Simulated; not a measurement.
# RuSr2H6, RPBE: a self-consistent calculation at fixed positions

Program: an electronic-structure code (development build), plane waves with its own PAW datasets. The cell is strained, with displaced atoms. It was generated, and needn't be a real material.

## Input

Lengths are in Å, energies in eV and positions fractional. Keys for the starting density, mixing and convergence are left out.

```yaml
crystal:
  lattice:
    - [-0.048376, 3.693627, 3.602598]
    - [3.670496, 0.017382, 3.53684]
    - [3.761031, 3.718405, -0.073153]
  atoms:
    - { symbol: Ru, position: [0.015254, 0.981261, 0.010823] }
    - { symbol: Sr, position: [0.264441, 0.226734, 0.232856] }
    - { symbol: Sr, position: [0.74012, 0.744934, 0.765953] }
    - { symbol: H, position: [0.803896, 0.21514, 0.202027] }
    - { symbol: H, position: [0.205106, 0.777222, 0.213988] }
    - { symbol: H, position: [0.230017, 0.767791, 0.768923] }
    - { symbol: H, position: [0.777251, 0.207144, 0.780323] }
    - { symbol: H, position: [0.210977, 0.232034, 0.782888] }
    - { symbol: H, position: [0.785964, 0.786401, 0.218268] }
kpoints:
  mp_grid: { grid: [4, 4, 4], shift: [0.5, 0.0, 0.5] }
magnetization:
  spin_polarized: false
scf:
  occupations: { method: methfessel_paxton, width: 0.1591 }
  lower_state_search: "off"
hamiltonian:
  pseudopotentials: { kind: paw }
  xc: rpbe
basis:
  ecutwfc: 420
```

## Result

- Free energy: -13087.3185 eV per cell, -1454.1465 eV per atom (its zero depends on the PAW datasets)
- Energy extrapolated to zero smearing: -13087.3185 eV per cell
- Valence electrons: 42
- k-points at the start of the run: 32
- Spin: not polarised

Electrons near each atom are the smooth valence density's integral over a sphere (radii in Å: Ru 1.40, Sr 1.40, H 0.66). The spheres may overlap, only waves up to 11 Å⁻¹ are summed, and the values aren't ionic charges.

| Atom | Electrons |
|---|---|
| Ru 1 | 16.23 |
| Sr 2 | 8.11 |
| Sr 3 | 8.10 |
| H 4 | 0.77 |
| H 5 | 0.86 |
| H 6 | 0.72 |
| H 7 | 0.71 |
| H 8 | 0.75 |
| H 9 | 0.80 |

Long-wave Fourier components of the smooth valence density, as its integral over the cell times exp(-iG·r), in electrons:

| h k l | d, Å | Re | Im |
|---|---|---|---|
| 0 0 1 | 4.321 | 15.0 | -0.79 |
| 1 0 0 | 4.284 | 12.6 | -1.22 |
| 1 1 1 | 4.207 | 12.2 | -0.61 |
| 0 1 0 | 4.182 | 13.9 | 1.53 |
| 0 1 1 | 3.738 | 1.85 | -0.72 |
| 1 0 1 | 3.697 | 1.54 | -1.95 |
| 1 1 0 | 3.604 | 1.70 | -0.43 |
| 1 0 -1 | 2.645 | 15.2 | -0.08 |
| 1 1 2 | 2.643 | 15.0 | -0.78 |
| 1 -1 0 | 2.614 | 14.7 | -2.32 |
| 0 1 -1 | 2.583 | 14.6 | 2.20 |
| 2 1 1 | 2.579 | 14.6 | -0.94 |
| 1 2 1 | 2.547 | 14.2 | 2.02 |
| 0 1 2 | 2.276 | 5.17 | -0.46 |

This state isn't known to be the ground state.
